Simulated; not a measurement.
# Ta4Se10Co2, r2SCAN: a self-consistent calculation at fixed positions

Program: an electronic-structure code (development build), plane waves with its own PAW datasets. The cell is a known structure type with other elements put in, at an estimated volume. It was generated, and needn't be a real material.

## Input

Lengths are in Å, energies in eV and positions fractional. Keys for the starting density, mixing and convergence are left out.

```yaml
crystal:
  lattice:
    - [3.48785746, 0.0, 0.0]
    - [1.74392873, -6.40731691, 0.0]
    - [0.0, 0.0, -15.60948144]
  atoms:
    - { symbol: Ta, position: [0.72116, 0.55768, 0.88978] }
    - { symbol: Ta, position: [0.27884, 0.44232, 0.38978] }
    - { symbol: Ta, position: [0.27884, 0.44232, 0.11022] }
    - { symbol: Ta, position: [0.72116, 0.55768, 0.61022] }
    - { symbol: Se, position: [0.82679, 0.34642, 0.75] }
    - { symbol: Se, position: [0.17321, 0.65358, 0.25] }
    - { symbol: Se, position: [0.35417, 0.29166, 0.95066] }
    - { symbol: Se, position: [0.64583, 0.70834, 0.45066] }
    - { symbol: Se, position: [0.64583, 0.70834, 0.04934] }
    - { symbol: Se, position: [0.35417, 0.29166, 0.54934] }
    - { symbol: Se, position: [0.08046, 0.83908, 0.86227] }
    - { symbol: Se, position: [0.91954, 0.16092, 0.36227] }
    - { symbol: Se, position: [0.91954, 0.16092, 0.13773] }
    - { symbol: Se, position: [0.08046, 0.83908, 0.63773] }
    - { symbol: Co, position: [0.20096, 0.59808, 0.75] }
    - { symbol: Co, position: [0.79904, 0.40192, 0.25] }
kpoints:
  mp_grid: { grid: [5, 3, 2], shift: [0.0, 0.5, 0.0] }
magnetization:
  spin_polarized: false
scf:
  occupations: { method: fermi_dirac }
  lower_state_search: "off"
hamiltonian:
  pseudopotentials: { kind: paw }
  xc: r2scan
basis:
  ecutwfc: 500
```

## Result

- Free energy: -104834.0499 eV per cell, -6552.1281 eV per atom (its zero depends on the PAW datasets)
- Energy extrapolated to zero smearing: -104833.9458 eV per cell
- Valence electrons: 246
- k-points at the start of the run: 16
- Spin: not polarised

Electrons near each atom are the smooth valence density's integral over a sphere (radii in Å: Ta 1.40, Se 1.40, Co 1.39). The spheres may overlap, only waves up to 11 Å⁻¹ are summed, and the values aren't ionic charges.

| Atom | Electrons |
|---|---|
| Ta 1 | 11.19 |
| Ta 2 | 11.19 |
| Ta 3 | 11.19 |
| Ta 4 | 11.19 |
| Se 5 | 15.25 |
| Se 6 | 15.25 |
| Se 7 | 15.17 |
| Se 8 | 15.17 |
| Se 9 | 15.17 |
| Se 10 | 15.17 |
| Se 11 | 15.19 |
| Se 12 | 15.19 |
| Se 13 | 15.19 |
| Se 14 | 15.19 |
| Co 15 | 17.09 |
| Co 16 | 17.09 |

Long-wave Fourier components of the smooth valence density, as its integral over the cell times exp(-iG·r), in electrons:

| h k l | d, Å | Re | Im |
|---|---|---|---|
| 0 0 2 | 7.805 | -14.5 | 0.00 |
| 0 1 0 | 6.407 | -67.1 | 0.00 |
| 0 1 1 | 5.927 | -24.2 | 0.00 |
| 0 1 -1 | 5.927 | 24.2 | 0.00 |
| 0 1 2 | 4.952 | 17.3 | 0.00 |
| 0 1 -2 | 4.952 | 17.3 | 0.00 |
| 0 1 3 | 4.039 | 2.10 | 0.00 |
| 0 1 -3 | 4.039 | -2.10 | 0.00 |
| 0 0 4 | 3.902 | -9.35 | 0.00 |
| 1 0 0 | 3.365 | 25.9 | 0.00 |
| 1 1 0 | 3.365 | 25.9 | 0.00 |
| 0 1 4 | 3.333 | -36.8 | 0.00 |
| 0 1 -4 | 3.333 | -36.8 | 0.00 |
| 1 0 1 | 3.290 | 14.9 | 0.00 |

This state isn't known to be the ground state.
